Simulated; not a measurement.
# Si4Ta4Rh4, r2SCAN: a self-consistent calculation at fixed positions

Program: an electronic-structure code (development build), plane waves with its own PAW datasets. The cell matches entry 1522285 of the Crystallography Open Database, at 0.989 times its volume per atom.

## Input

Lengths are in Å, energies in eV and positions fractional. Keys for the starting density, mixing and convergence are left out.

```yaml
crystal:
  lattice:
    - [6.342294, 0.0, 0.0]
    - [0.0, 3.733047, 0.0]
    - [0.0, 0.0, 7.270824]
  atoms:
    - { symbol: Si, position: [0.7788, 0.25, 0.6345] }
    - { symbol: Si, position: [0.7212, 0.75, 0.1345] }
    - { symbol: Si, position: [0.2788, 0.25, 0.8655] }
    - { symbol: Si, position: [0.2212, 0.75, 0.3655] }
    - { symbol: Ta, position: [0.0263, 0.25, 0.1728] }
    - { symbol: Ta, position: [0.4737, 0.75, 0.6728] }
    - { symbol: Ta, position: [0.5263, 0.25, 0.3272] }
    - { symbol: Ta, position: [0.9737, 0.75, 0.8272] }
    - { symbol: Rh, position: [0.1473, 0.25, 0.5659] }
    - { symbol: Rh, position: [0.3527, 0.75, 0.0659] }
    - { symbol: Rh, position: [0.6473, 0.25, 0.9341] }
    - { symbol: Rh, position: [0.8527, 0.75, 0.4341] }
kpoints:
  mp_grid: { grid: [3, 5, 3], shift: [0.0, 0.5, 0.5] }
magnetization:
  spin_polarized: false
scf:
  occupations: { method: gaussian, width: 0.0259 }
  lower_state_search: "off"
hamiltonian:
  pseudopotentials: { kind: paw }
  xc: r2scan
basis:
  ecutwfc: 500
```

## Result

- Free energy: -68004.9844 eV per cell, -5667.0820 eV per atom (its zero depends on the PAW datasets)
- Energy extrapolated to zero smearing: -68004.9844 eV per cell
- Valence electrons: 136
- k-points at the start of the run: 12
- Spin: not polarised

Electrons near each atom are the smooth valence density's integral over a sphere (radii in Å: Si 1.40, Ta 1.40, Rh 1.40). The spheres may overlap, only waves up to 11 Å⁻¹ are summed, and the values aren't ionic charges.

| Atom | Electrons |
|---|---|
| Si 1 | 4.23 |
| Si 2 | 4.23 |
| Si 3 | 4.23 |
| Si 4 | 4.23 |
| Ta 5 | 11.19 |
| Ta 6 | 11.19 |
| Ta 7 | 11.19 |
| Ta 8 | 11.19 |
| Rh 9 | 16.80 |
| Rh 10 | 16.80 |
| Rh 11 | 16.80 |
| Rh 12 | 16.80 |

Long-wave Fourier components of the smooth valence density, as its integral over the cell times exp(-iG·r), in electrons:

| h k l | d, Å | Re | Im |
|---|---|---|---|
| 1 0 1 | 4.779 | -14.2 | 0.00 |
| 1 0 -1 | 4.779 | -14.2 | 0.00 |
| 0 0 2 | 3.635 | 14.6 | 0.00 |
| 0 1 1 | 3.321 | -2.88 | 0.00 |
| 0 1 -1 | 3.321 | 2.88 | 0.00 |
| 2 0 0 | 3.171 | 9.13 | 0.00 |
| 1 0 2 | 3.154 | -25.2 | 0.00 |
| 1 0 -2 | 3.154 | 25.2 | 0.00 |
| 1 1 1 | 2.942 | 26.2 | 0.00 |
| 1 1 -1 | 2.942 | 26.2 | 0.00 |
| 1 -1 1 | 2.942 | -26.2 | 0.00 |
| 1 -1 -1 | 2.942 | -26.2 | 0.00 |
| 2 0 1 | 2.907 | 7.87 | 0.00 |
| 2 0 -1 | 2.907 | -7.87 | 0.00 |

This state isn't known to be the ground state.
